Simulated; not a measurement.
# Bi2P2O8, r2SCAN: a self-consistent calculation at fixed positions

Program: an electronic-structure code (development build), plane waves with its own PAW datasets. The cell is a known structure type with other elements put in, then strained and with its atoms displaced. It was generated, and needn't be a real material.

## Input

Lengths are in Å, energies in eV and positions fractional. Keys for the starting density, mixing and convergence are left out.

```yaml
crystal:
  lattice:
    - [-0.008039, 4.975963, 0.01958]
    - [4.915505, -0.008039, 0.037238]
    - [2.41085, 2.461414, -5.647191]
  atoms:
    - { symbol: Bi, position: [0.500871, 0.508355, 0.991787] }
    - { symbol: Bi, position: [0.261531, 0.72494, 0.509287] }
    - { symbol: P, position: [0.008983, 0.999075, 0.00551] }
    - { symbol: P, position: [0.743861, 0.24158, 0.506813] }
    - { symbol: O, position: [0.237218, 0.317319, 0.829993] }
    - { symbol: O, position: [0.046998, 0.19405, 0.313565] }
    - { symbol: O, position: [0.951027, 0.894486, 0.839718] }
    - { symbol: O, position: [0.620825, 0.481204, 0.352513] }
    - { symbol: O, position: [0.516646, 0.958724, 0.664611] }
    - { symbol: O, position: [0.699653, 0.075944, 0.158163] }
    - { symbol: O, position: [0.80781, 0.381075, 0.654426] }
    - { symbol: O, position: [0.131665, 0.760114, 0.158971] }
kpoints:
  mp_grid: { grid: [4, 4, 3], shift: [0.0, 0.0, 0.0] }
magnetization:
  spin_polarized: false
scf:
  occupations: { method: tetrahedron }
  lower_state_search: "off"
hamiltonian:
  pseudopotentials: { kind: paw }
  xc: r2scan
basis:
  ecutwfc: 500
```

## Result

- Free energy: -30890.7623 eV per cell, -2574.2302 eV per atom (its zero depends on the PAW datasets)
- Valence electrons: 88
- k-points at the start of the run: 26
- Spin: not polarised

Electrons near each atom are the smooth valence density's integral over a sphere (radii in Å: Bi 1.40, P 1.39, O 0.95). The spheres may overlap, only waves up to 11 Å⁻¹ are summed, and the values aren't ionic charges.

| Atom | Electrons |
|---|---|
| Bi 1 | 12.48 |
| Bi 2 | 12.49 |
| P 3 | 8.97 |
| P 4 | 9.32 |
| O 5 | 5.84 |
| O 6 | 5.80 |
| O 7 | 6.00 |
| O 8 | 5.93 |
| O 9 | 5.93 |
| O 10 | 5.84 |
| O 11 | 5.99 |
| O 12 | 5.92 |

Long-wave Fourier components of the smooth valence density, as its integral over the cell times exp(-iG·r), in electrons:

| h k l | d, Å | Re | Im |
|---|---|---|---|
| 0 0 1 | 5.675 | 0.21 | 1.33 |
| 1 0 0 | 4.571 | -3.38 | -2.73 |
| 1 0 1 | 4.544 | 0.65 | -0.31 |
| 0 1 0 | 4.535 | -4.43 | 1.65 |
| 0 1 1 | 4.486 | -0.17 | -2.01 |
| 1 -1 0 | 3.503 | -0.67 | 2.55 |
| 1 1 1 | 3.491 | 0.02 | 1.80 |
| 1 0 -1 | 3.023 | -2.04 | 3.27 |
| 0 1 -1 | 3.020 | -0.23 | -2.30 |
| 1 0 2 | 3.000 | -5.22 | -2.26 |
| 1 1 0 | 2.995 | 22.1 | 0.71 |
| 1 -1 1 | 2.988 | 20.6 | 0.15 |
| 0 1 2 | 2.976 | -4.87 | 3.38 |
| 1 -1 -1 | 2.974 | 20.4 | -0.72 |

This state isn't known to be the ground state.
